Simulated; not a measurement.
# I2N2Zr2, PBE: a self-consistent calculation at fixed positions

Program: an electronic-structure code (development build), plane waves with its own PAW datasets. The cell is a known structure type with other elements put in, at an estimated volume. It was generated, and needn't be a real material.

## Input

Lengths are in Å, energies in eV and positions fractional. Keys for the starting density, mixing and convergence are left out.

```yaml
crystal:
  lattice:
    - [3.861548, 0.0, 0.0]
    - [0.0, 3.861548, 0.0]
    - [0.0, 0.0, 8.909627]
  atoms:
    - { symbol: I, position: [0.0, 0.5, 0.669] }
    - { symbol: I, position: [0.5, 0.0, 0.331] }
    - { symbol: "N", position: [0.0, 0.0, 0.0] }
    - { symbol: "N", position: [0.5, 0.5, 0.0] }
    - { symbol: Zr, position: [0.0, 0.5, 0.121] }
    - { symbol: Zr, position: [0.5, 0.0, 0.879] }
kpoints:
  mp_grid: { grid: [5, 5, 2], shift: [0.5, 0.5, 0.5] }
magnetization:
  spin_polarized: false
scf:
  occupations: { method: fermi_dirac, width: 0.0109 }
  lower_state_search: "off"
hamiltonian:
  pseudopotentials: { kind: paw }
  xc: pbe
basis:
  ecutwfc: 420
```

## Result

- Free energy: -24169.0437 eV per cell, -4028.1740 eV per atom (its zero depends on the PAW datasets)
- Energy extrapolated to zero smearing: -24169.0437 eV per cell
- Valence electrons: 68
- k-points at the start of the run: 6
- Spin: not polarised

Electrons near each atom are the smooth valence density's integral over a sphere (radii in Å: I 1.40, N 1.02, Zr 1.40). The spheres may overlap, only waves up to 11 Å⁻¹ are summed, and the values aren't ionic charges.

| Atom | Electrons |
|---|---|
| I 1 | 15.13 |
| I 2 | 15.13 |
| N 3 | 4.93 |
| N 4 | 4.93 |
| Zr 5 | 10.04 |
| Zr 6 | 10.04 |

Long-wave Fourier components of the smooth valence density, as the integral over the cell of the density times exp(-iG·r), in electrons:

| h k l | d, Å | Re | Im |
|---|---|---|---|
| 0 0 1 | 8.910 | 9.92 | 0.00 |
| 0 0 2 | 4.455 | -4.06 | 0.00 |
| 0 1 1 | 3.543 | 0.00 | -10.7 |
| 0 1 -1 | 3.543 | 0.00 | 10.7 |
| 1 0 1 | 3.543 | 0.00 | 10.7 |
| 1 0 -1 | 3.543 | 0.00 | -10.7 |
| 0 0 3 | 2.970 | 19.4 | 0.00 |
| 0 1 2 | 2.918 | 0.00 | 28.1 |
| 0 1 -2 | 2.918 | 0.00 | -28.1 |
| 1 0 2 | 2.918 | 0.00 | -28.1 |
| 1 0 -2 | 2.918 | 0.00 | 28.1 |
| 1 1 0 | 2.731 | -22.4 | 0.00 |
| 1 -1 0 | 2.731 | -22.4 | 0.00 |
| 1 1 1 | 2.611 | 7.66 | 0.00 |

This state isn't known to be the ground state.
